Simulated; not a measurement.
# HfSnCo, r2SCAN: a self-consistent calculation at fixed positions

Program: an electronic-structure code (development build), plane waves with its own PAW datasets. The cell is a known structure type with other elements put in, then strained and with its atoms displaced. It was generated, and needn't be a real material.

## Input

Lengths are in Å, energies in eV and positions fractional. Keys for the starting density, mixing and convergence are left out.

```yaml
crystal:
  lattice:
    - [-0.005664, 3.057348, 3.031852]
    - [3.11331, -0.039585, 3.065774]
    - [3.097469, 3.075429, -0.023745]
  atoms:
    - { symbol: Hf, position: [0.247816, 0.253587, 0.252208] }
    - { symbol: Sn, position: [0.004443, 0.019374, 0.997568] }
    - { symbol: Co, position: [0.490465, 0.517964, 0.505344] }
kpoints:
  mp_grid: { grid: [5, 5, 5], shift: [0.0, 0.0, 0.5] }
magnetization:
  spin_polarized: false
scf:
  occupations: { method: fermi_dirac }
  lower_state_search: "off"
hamiltonian:
  pseudopotentials: { kind: paw }
  xc: r2scan
basis:
  ecutwfc: 500
```

## Result

- Free energy: -26901.3705 eV per cell, -8967.1235 eV per atom (its zero depends on the PAW datasets)
- Energy extrapolated to zero smearing: -26901.3245 eV per cell
- Valence electrons: 57
- k-points at the start of the run: 63
- Spin: not polarised

Electrons near each atom are the smooth valence density's integral over a sphere (radii in Å: Hf 1.40, Sn 1.40, Co 1.39). The spheres may overlap, only waves up to 11 Å⁻¹ are summed, and the values aren't ionic charges.

| Atom | Electrons |
|---|---|
| Hf 1 | 24.27 |
| Sn 2 | 12.64 |
| Co 3 | 16.62 |

Long-wave Fourier components of the smooth valence density, as its integral over the cell times exp(-iG·r), in electrons:

| h k l | d, Å | Re | Im |
|---|---|---|---|
| 0 1 0 | 3.597 | -4.71 | -18.9 |
| 0 0 1 | 3.572 | -4.58 | -18.6 |
| 1 0 0 | 3.544 | -4.04 | -20.2 |
| 1 1 1 | 3.535 | -3.94 | 19.0 |
| 0 1 1 | 3.108 | 3.28 | -2.14 |
| 1 0 1 | 3.086 | 3.43 | 0.23 |
| 1 1 0 | 3.060 | 3.31 | -1.76 |
| 1 -1 0 | 2.197 | 29.5 | 2.82 |
| 0 1 -1 | 2.193 | 29.6 | -1.74 |
| 1 2 1 | 2.184 | 29.1 | -4.12 |
| 1 1 2 | 2.182 | 29.3 | -2.41 |
| 1 0 -1 | 2.177 | 29.4 | 1.08 |
| 2 1 1 | 2.153 | 29.0 | -1.32 |
| 0 2 1 | 1.879 | -3.44 | 12.4 |

This state isn't known to be the ground state.
